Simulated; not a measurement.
# Tb4Pt4Ga4, PBE: a self-consistent calculation at fixed positions

Program: an electronic-structure code (development build), plane waves with its own PAW datasets. The cell matches entry 1528014 of the Crystallography Open Database, at 1.048 times its volume per atom.

## Input

Lengths are in Å, energies in eV and positions fractional. Keys for the starting density, mixing and convergence are left out.

```yaml
crystal:
  lattice:
    - [6.99522, 0.0, 0.0]
    - [0.0, 4.468124, 0.0]
    - [0.0, 0.0, 7.740754]
  atoms:
    - { symbol: Tb, position: [0.975, 0.25, 0.697] }
    - { symbol: Tb, position: [0.525, 0.75, 0.197] }
    - { symbol: Tb, position: [0.475, 0.25, 0.803] }
    - { symbol: Tb, position: [0.025, 0.75, 0.303] }
    - { symbol: Pt, position: [0.215, 0.25, 0.107] }
    - { symbol: Pt, position: [0.285, 0.75, 0.607] }
    - { symbol: Pt, position: [0.715, 0.25, 0.393] }
    - { symbol: Pt, position: [0.785, 0.75, 0.893] }
    - { symbol: Ga, position: [0.327, 0.25, 0.415] }
    - { symbol: Ga, position: [0.173, 0.75, 0.915] }
    - { symbol: Ga, position: [0.827, 0.25, 0.085] }
    - { symbol: Ga, position: [0.673, 0.75, 0.585] }
kpoints:
  mp_grid: { grid: [3, 4, 3], shift: [0.0, 0.5, 0.0] }
magnetization:
  spin_polarized: false
scf:
  occupations: { method: fermi_dirac }
  lower_state_search: "off"
hamiltonian:
  pseudopotentials: { kind: paw }
  xc: pbe
basis:
  ecutwfc: 420
```

## Result

- Free energy: -104991.4882 eV per cell, -8749.2907 eV per atom (its zero depends on the PAW datasets)
- Energy extrapolated to zero smearing: -104989.8442 eV per cell
- Valence electrons: 200
- k-points at the start of the run: 8
- Spin: not polarised

Electrons near each atom are the smooth valence density's integral over a sphere (radii in Å: Tb 1.40, Pt 1.40, Ga 1.40). The spheres may overlap, only waves up to 11 Å⁻¹ are summed, and the values aren't ionic charges.

| Atom | Electrons |
|---|---|
| Tb 1 | 16.94 |
| Tb 2 | 16.94 |
| Tb 3 | 16.94 |
| Tb 4 | 16.94 |
| Pt 5 | 17.08 |
| Pt 6 | 17.08 |
| Pt 7 | 17.08 |
| Pt 8 | 17.08 |
| Ga 9 | 12.16 |
| Ga 10 | 12.16 |
| Ga 11 | 12.16 |
| Ga 12 | 12.16 |

Long-wave Fourier components of the smooth valence density, as its integral over the cell times exp(-iG·r), in electrons:

| h k l | d, Å | Re | Im |
|---|---|---|---|
| 1 0 1 | 5.190 | 8.20 | 0.00 |
| 1 0 -1 | 5.190 | 8.20 | 0.00 |
| 0 0 2 | 3.870 | -11.8 | 0.00 |
| 0 1 1 | 3.870 | -1.83 | 0.00 |
| 0 1 -1 | 3.870 | 1.83 | 0.00 |
| 2 0 0 | 3.498 | -17.8 | 0.00 |
| 1 0 2 | 3.387 | -11.0 | 0.00 |
| 1 0 -2 | 3.387 | 11.0 | 0.00 |
| 1 1 1 | 3.386 | -9.92 | 0.00 |
| 1 1 -1 | 3.386 | -9.92 | 0.00 |
| 1 -1 1 | 3.386 | 9.92 | 0.00 |
| 1 -1 -1 | 3.386 | 9.92 | 0.00 |
| 2 0 1 | 3.187 | -10.7 | 0.00 |
| 2 0 -1 | 3.187 | 10.7 | 0.00 |

This state isn't known to be the ground state.
